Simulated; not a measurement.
# S2LuK, PBE: a self-consistent calculation at fixed positions

Program: an electronic-structure code (development build), plane waves with its own PAW datasets. The cell is disordered. It was generated, and needn't be a real material.

## Input

Lengths are in Å, energies in eV and positions fractional. Keys for the starting density, mixing and convergence are left out.

```yaml
crystal:
  lattice:
    - [4.800667, 0.223151, -0.000892]
    - [0.42443, 4.434712, -0.168989]
    - [-0.025248, -0.255806, 4.992895]
  atoms:
    - { symbol: S, position: [0.076677, 0.669971, 0.18683] }
    - { symbol: S, position: [0.496617, 0.630633, 0.499782] }
    - { symbol: Lu, position: [0.536323, 0.969532, 0.037752] }
    - { symbol: K, position: [0.026801, 0.217059, 0.578986] }
kpoints:
  mp_grid: { grid: [4, 4, 4], shift: [0.0, 0.0, 0.5] }
magnetization:
  spin_polarized: false
scf:
  occupations: { method: fermi_dirac }
  lower_state_search: "off"
hamiltonian:
  pseudopotentials: { kind: paw }
  xc: pbe
basis:
  ecutwfc: 420
```

## Result

- Free energy: -18077.0624 eV per cell, -4519.2656 eV per atom (its zero depends on the PAW datasets)
- Energy extrapolated to zero smearing: -18077.0426 eV per cell
- Valence electrons: 46
- k-points at the start of the run: 32
- Spin: not polarised

Electrons near each atom are the smooth valence density's integral over a sphere (radii in Å: S 1.32, Lu 1.40, K 1.40). The spheres may overlap, only waves up to 11 Å⁻¹ are summed, and the values aren't ionic charges.

| Atom | Electrons |
|---|---|
| S 1 | 5.26 |
| S 2 | 5.26 |
| Lu 3 | 22.63 |
| K 4 | 7.92 |

Long-wave Fourier components of the smooth valence density, as its integral over the cell times exp(-iG·r), in electrons:

| h k l | d, Å | Re | Im |
|---|---|---|---|
| 0 0 1 | 4.979 | 11.5 | -5.80 |
| 1 0 0 | 4.758 | -13.9 | 1.44 |
| 0 1 0 | 4.396 | 16.3 | 4.44 |
| 1 1 0 | 3.483 | -16.1 | -4.18 |
| 0 1 -1 | 3.451 | 12.1 | 9.42 |
| 1 0 1 | 3.449 | -17.8 | 8.47 |
| 1 0 -1 | 3.431 | -17.9 | 0.14 |
| 0 1 1 | 3.159 | 22.8 | 4.39 |
| 1 -1 0 | 3.023 | -14.2 | 12.2 |
| 1 1 -1 | 2.948 | -23.3 | 3.68 |
| 1 1 1 | 2.768 | -13.2 | 11.2 |
| 1 -1 1 | 2.661 | -19.2 | 6.42 |
| 1 -1 -1 | 2.513 | -15.4 | -4.39 |
| 0 0 2 | 2.490 | 16.4 | -11.8 |

This state isn't known to be the ground state.
